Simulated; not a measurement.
# NaCd3, PBE: a self-consistent calculation at fixed positions

Program: an electronic-structure code (development build), plane waves with its own PAW datasets. The cell is a known structure type with other elements put in, then strained and with its atoms displaced. It was generated, and needn't be a real material.

## Input

Lengths are in Å, energies in eV and positions fractional. Keys for the starting density, mixing and convergence are left out.

```yaml
crystal:
  lattice:
    - [4.668244, -0.009398, 0.011162]
    - [-0.009398, 4.760338, -0.028871]
    - [0.011162, -0.028871, 4.587476]
  atoms:
    - { symbol: Na, position: [0.011695, 0.023105, 0.007014] }
    - { symbol: Cd, position: [0.048781, 0.528241, 0.480915] }
    - { symbol: Cd, position: [0.50725, 0.014364, 0.486019] }
    - { symbol: Cd, position: [0.550404, 0.46022, 0.990813] }
kpoints:
  mp_grid: { grid: [4, 4, 4], shift: [0.5, 0.0, 0.5] }
magnetization:
  spin_polarized: false
scf:
  occupations: { method: fermi_dirac }
  lower_state_search: "off"
hamiltonian:
  pseudopotentials: { kind: paw }
  xc: pbe
basis:
  ecutwfc: 420
```

## Result

- Free energy: -26249.9156 eV per cell, -6562.4789 eV per atom (its zero depends on the PAW datasets)
- Energy extrapolated to zero smearing: -26249.8804 eV per cell
- Valence electrons: 69
- k-points at the start of the run: 32
- Spin: not polarised

Electrons near each atom are the smooth valence density's integral over a sphere (radii in Å: Na 1.40, Cd 1.40). The spheres may overlap, only waves up to 11 Å⁻¹ are summed, and the values aren't ionic charges.

| Atom | Electrons |
|---|---|
| Na 1 | 8.30 |
| Cd 2 | 18.64 |
| Cd 3 | 18.65 |
| Cd 4 | 18.65 |

Long-wave Fourier components of the smooth valence density, as its integral over the cell times exp(-iG·r), in electrons:

| h k l | d, Å | Re | Im |
|---|---|---|---|
| 0 1 0 | 4.760 | -8.46 | -3.82 |
| 1 0 0 | 4.668 | -8.98 | 0.36 |
| 0 0 1 | 4.587 | -8.82 | -2.83 |
| 1 -1 0 | 3.340 | -9.61 | -6.03 |
| 1 1 0 | 3.326 | -5.86 | 6.16 |
| 0 1 -1 | 3.324 | -7.61 | -5.11 |
| 0 1 1 | 3.283 | -6.84 | -6.40 |
| 1 0 1 | 3.280 | -6.69 | 6.08 |
| 1 0 -1 | 3.264 | -5.20 | 8.98 |
| 1 -1 1 | 2.716 | 42.1 | -4.37 |
| 1 1 -1 | 2.700 | 40.9 | -12.5 |
| 1 1 1 | 2.686 | 42.4 | -6.75 |
| 1 -1 -1 | 2.684 | 40.6 | -10.1 |
| 0 2 0 | 2.380 | 36.9 | -2.23 |

This state isn't known to be the ground state.
